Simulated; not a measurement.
# BaAl4, PBE with spin-orbit coupling: a self-consistent calculation at fixed positions

Program: an electronic-structure code (development build), plane waves with its own PAW datasets. The cell is a known structure type with other elements put in, at an estimated volume. It was generated, and needn't be a real material.

## Input

Lengths are in Å, energies in eV and positions fractional. Keys for the starting density, mixing and convergence are left out.

```yaml
crystal:
  lattice:
    - [0.0, 4.304009, 0.0]
    - [4.304009, 0.0, 0.0]
    - [2.152004, 2.152004, -5.192024]
  atoms:
    - { symbol: Ba, position: [0.0, 0.0, 0.0] }
    - { symbol: Al, position: [0.75, 0.25, 0.5] }
    - { symbol: Al, position: [0.25, 0.75, 0.5] }
    - { symbol: Al, position: [0.38299, 0.38299, 0.23402] }
    - { symbol: Al, position: [0.61701, 0.61701, 0.76598] }
kpoints:
  mp_grid: { grid: [5, 5, 4], shift: [0.0, 0.0, 0.5] }
magnetization:
  noncollinear: true
  spin_orbit: true
scf:
  occupations: { method: fermi_dirac }
hamiltonian:
  pseudopotentials: { kind: paw_fr }
  xc: pbe
basis:
  ecutwfc: 420
```

## Result

- Free energy: -8104.6097 eV per cell, -1620.9219 eV per atom (its zero depends on the PAW datasets)
- Energy extrapolated to zero smearing: -8104.5860 eV per cell
- Valence electrons: 22
- k-points at the start of the run: 30
- Spin: spinor wavefunctions, with every site's spin moment under 0.01 μB

Electrons near each atom are the smooth valence density's integral over a sphere (radii in Å: Ba 1.40, Al 1.40). The spheres may overlap, only waves up to 11 Å⁻¹ are summed, and the values aren't ionic charges.

| Atom | Electrons |
|---|---|
| Ba 1 | 7.54 |
| Al 2 | 2.29 |
| Al 3 | 2.29 |
| Al 4 | 2.43 |
| Al 5 | 2.43 |

Long-wave Fourier components of the smooth valence density, as its integral over the cell times exp(-iG·r), in electrons:

| h k l | d, Å | Re | Im |
|---|---|---|---|
| 0 0 1 | 5.192 | 3.56 | 0.00 |
| 0 1 0 | 3.976 | 3.40 | 0.00 |
| 1 0 0 | 3.976 | 3.40 | 0.00 |
| 0 1 1 | 3.976 | 3.40 | 0.00 |
| 1 0 1 | 3.976 | 3.40 | 0.00 |
| 1 -1 0 | 3.043 | 3.47 | 0.00 |
| 1 1 1 | 3.043 | 3.47 | 0.00 |
| 0 1 2 | 2.697 | 3.13 | 0.00 |
| 0 1 -1 | 2.697 | 3.13 | 0.00 |
| 1 0 2 | 2.697 | 3.13 | 0.00 |
| 1 0 -1 | 2.697 | 3.13 | 0.00 |
| 1 -1 1 | 2.626 | 3.07 | 0.00 |
| 1 -1 -1 | 2.626 | 3.07 | 0.00 |
| 1 1 0 | 2.626 | 3.06 | 0.00 |

This state isn't known to be the ground state.
